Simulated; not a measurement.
# GeCu2Se4Cd, revPBE +U: a self-consistent calculation at fixed positions

Program: an electronic-structure code (development build), plane waves with its own PAW datasets. The cell matches entry 1531472 of the Crystallography Open Database, at 1.024 times its volume per atom.

## Input

Lengths are in Å, energies in eV and positions fractional. Keys for the starting density, mixing and convergence are left out.

```yaml
crystal:
  lattice:
    - [0.0, 5.79322, 0.0]
    - [5.79322, 0.0, 0.0]
    - [2.89661, 2.89661, -5.569935]
  atoms:
    - { symbol: Ge, position: [0.5, 0.5, 0.0] }
    - { symbol: Cu, position: [0.25, 0.75, 0.5] }
    - { symbol: Cu, position: [0.75, 0.25, 0.5] }
    - { symbol: Se, position: [0.4042, 0.4042, 0.7326] }
    - { symbol: Se, position: [0.5958, 0.1368, 0.2674] }
    - { symbol: Se, position: [0.8632, 0.8632, 0.7326] }
    - { symbol: Se, position: [0.1368, 0.5958, 0.2674] }
    - { symbol: Cd, position: [0.0, 0.0, 0.0] }
kpoints:
  mp_grid: { grid: [4, 4, 3], shift: [0.0, 0.0, 0.5] }
magnetization:
  spin_polarized: true
scf:
  occupations: { method: fermi_dirac }
hamiltonian:
  pseudopotentials: { kind: paw }
  xc: revpbe
  hubbard:
    projectors: all-electron-ortho-atomic
    sites: [{ species: Cu, l: d, u_eff: 6.75 }]
    double_counting: amf
basis:
  ecutwfc: 420
```

## Result

- Free energy: -47713.3860 eV per cell, -5964.1733 eV per atom (its zero depends on the PAW datasets)
- Energy extrapolated to zero smearing: -47713.3829 eV per cell
- Valence electrons: 136
- k-points at the start of the run: 17
- Spin: collinear, with every site's spin moment under 0.01 μB

Electrons near each atom are the smooth valence density's integral over a sphere (radii in Å: Ge 1.40, Cu 1.40, Se 1.40, Cd 1.40). The spheres may overlap, only waves up to 11 Å⁻¹ are summed, and the values aren't ionic charges.

| Atom | Electrons |
|---|---|
| Ge 1 | 13.02 |
| Cu 2 | 18.53 |
| Cu 3 | 18.53 |
| Se 4 | 15.12 |
| Se 5 | 15.12 |
| Se 6 | 15.13 |
| Se 7 | 15.12 |
| Cd 8 | 18.68 |

Long-wave Fourier components of the smooth valence density, as its integral over the cell times exp(-iG·r), in electrons:

| h k l | d, Å | Re | Im |
|---|---|---|---|
| 0 0 1 | 5.570 | -11.3 | 0.00 |
| 0 1 0 | 5.140 | 0.45 | 0.00 |
| 0 1 1 | 5.140 | 0.45 | 0.00 |
| 1 0 0 | 5.140 | 0.45 | 0.00 |
| 1 0 1 | 5.140 | 0.45 | 0.00 |
| 1 1 1 | 4.096 | -4.94 | 0.00 |
| 1 -1 0 | 4.096 | -4.94 | 0.00 |
| 1 1 0 | 3.300 | 54.6 | 45.1 |
| 1 1 2 | 3.300 | 54.6 | -45.1 |
| 1 -1 1 | 3.300 | 54.6 | 45.1 |
| 1 -1 -1 | 3.300 | 54.6 | -45.1 |
| 0 1 2 | 3.126 | 8.76 | 0.00 |
| 0 1 -1 | 3.126 | 8.76 | 0.00 |
| 1 0 2 | 3.126 | 8.76 | 0.00 |

This state isn't known to be the ground state.
